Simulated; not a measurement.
# Cu12Te4, PBE: a self-consistent calculation at fixed positions

Program: an electronic-structure code (development build), plane waves with its own PAW datasets. The cell is a known structure type with other elements put in, at an estimated volume. It was generated, and needn't be a real material.

## Input

Lengths are in Å, energies in eV and positions fractional. Keys for the starting density, mixing and convergence are left out.

```yaml
crystal:
  lattice:
    - [0.0, 0.0, 4.997111]
    - [5.071323, -5.071323, 2.498555]
    - [5.071323, 5.071323, -2.498555]
  atoms:
    - { symbol: Cu, position: [0.35878, 0.0, 0.18512] }
    - { symbol: Cu, position: [0.64122, 0.18512, 0.0] }
    - { symbol: Cu, position: [0.17366, 0.0, 0.81488] }
    - { symbol: Cu, position: [0.82634, 0.81488, 0.0] }
    - { symbol: Cu, position: [0.56511, 0.0, 0.59748] }
    - { symbol: Cu, position: [0.43489, 0.59748, 0.0] }
    - { symbol: Cu, position: [0.96763, 0.0, 0.40252] }
    - { symbol: Cu, position: [0.03237, 0.40252, 0.0] }
    - { symbol: Cu, position: [0.5, 0.355, 0.355] }
    - { symbol: Cu, position: [0.145, 0.355, 0.645] }
    - { symbol: Cu, position: [0.5, 0.645, 0.645] }
    - { symbol: Cu, position: [0.855, 0.645, 0.355] }
    - { symbol: Te, position: [0.0, 0.29134, 0.29134] }
    - { symbol: Te, position: [0.70866, 0.29134, 0.70866] }
    - { symbol: Te, position: [0.0, 0.70866, 0.70866] }
    - { symbol: Te, position: [0.29134, 0.70866, 0.29134] }
kpoints:
  mp_grid: { grid: [4, 3, 3], shift: [0.0, 0.0, 0.0] }
magnetization:
  spin_polarized: false
scf:
  occupations: { method: methfessel_paxton, width: 0.2027 }
  lower_state_search: "off"
hamiltonian:
  pseudopotentials: { kind: paw }
  xc: pbe
basis:
  ecutwfc: 420
```

## Result

- Free energy: -107415.5145 eV per cell, -6713.4697 eV per atom (its zero depends on the PAW datasets)
- Energy extrapolated to zero smearing: -107415.5163 eV per cell
- Valence electrons: 292
- k-points at the start of the run: 14
- Spin: not polarised

Electrons near each atom are the smooth valence density's integral over a sphere (radii in Å: Cu 1.40, Te 1.40). The spheres may overlap, only waves up to 11 Å⁻¹ are summed, and the values aren't ionic charges.

| Atom | Electrons |
|---|---|
| Cu 1 | 18.41 |
| Cu 2 | 18.41 |
| Cu 3 | 18.41 |
| Cu 4 | 18.41 |
| Cu 5 | 18.44 |
| Cu 6 | 18.44 |
| Cu 7 | 18.44 |
| Cu 8 | 18.44 |
| Cu 9 | 18.68 |
| Cu 10 | 18.68 |
| Cu 11 | 18.68 |
| Cu 12 | 18.68 |
| Te 13 | 14.49 |
| Te 14 | 14.49 |
| Te 15 | 14.49 |
| Te 16 | 14.49 |

Long-wave Fourier components of the smooth valence density, as its integral over the cell times exp(-iG·r), in electrons:

| h k l | d, Å | Re | Im |
|---|---|---|---|
| 0 1 0 | 7.172 | -1.93 | 0.00 |
| 0 0 1 | 7.172 | -1.93 | 0.00 |
| 0 1 1 | 5.071 | 0.26 | 0.00 |
| 0 1 -1 | 5.071 | 0.26 | 0.00 |
| 1 0 0 | 4.483 | 1.60 | 0.00 |
| 1 0 -1 | 4.483 | 1.60 | 0.00 |
| 1 1 0 | 4.483 | 1.60 | 0.00 |
| 1 1 -1 | 4.483 | 1.60 | 0.00 |
| 0 2 0 | 3.586 | -1.09 | 0.00 |
| 0 0 2 | 3.586 | -1.09 | 0.00 |
| 1 2 0 | 3.359 | -0.39 | 2.66 |
| 1 2 -1 | 3.359 | -0.39 | 2.66 |
| 1 -1 -1 | 3.359 | -0.39 | 2.67 |
| 1 0 1 | 3.359 | -0.39 | -2.67 |

This state isn't known to be the ground state.
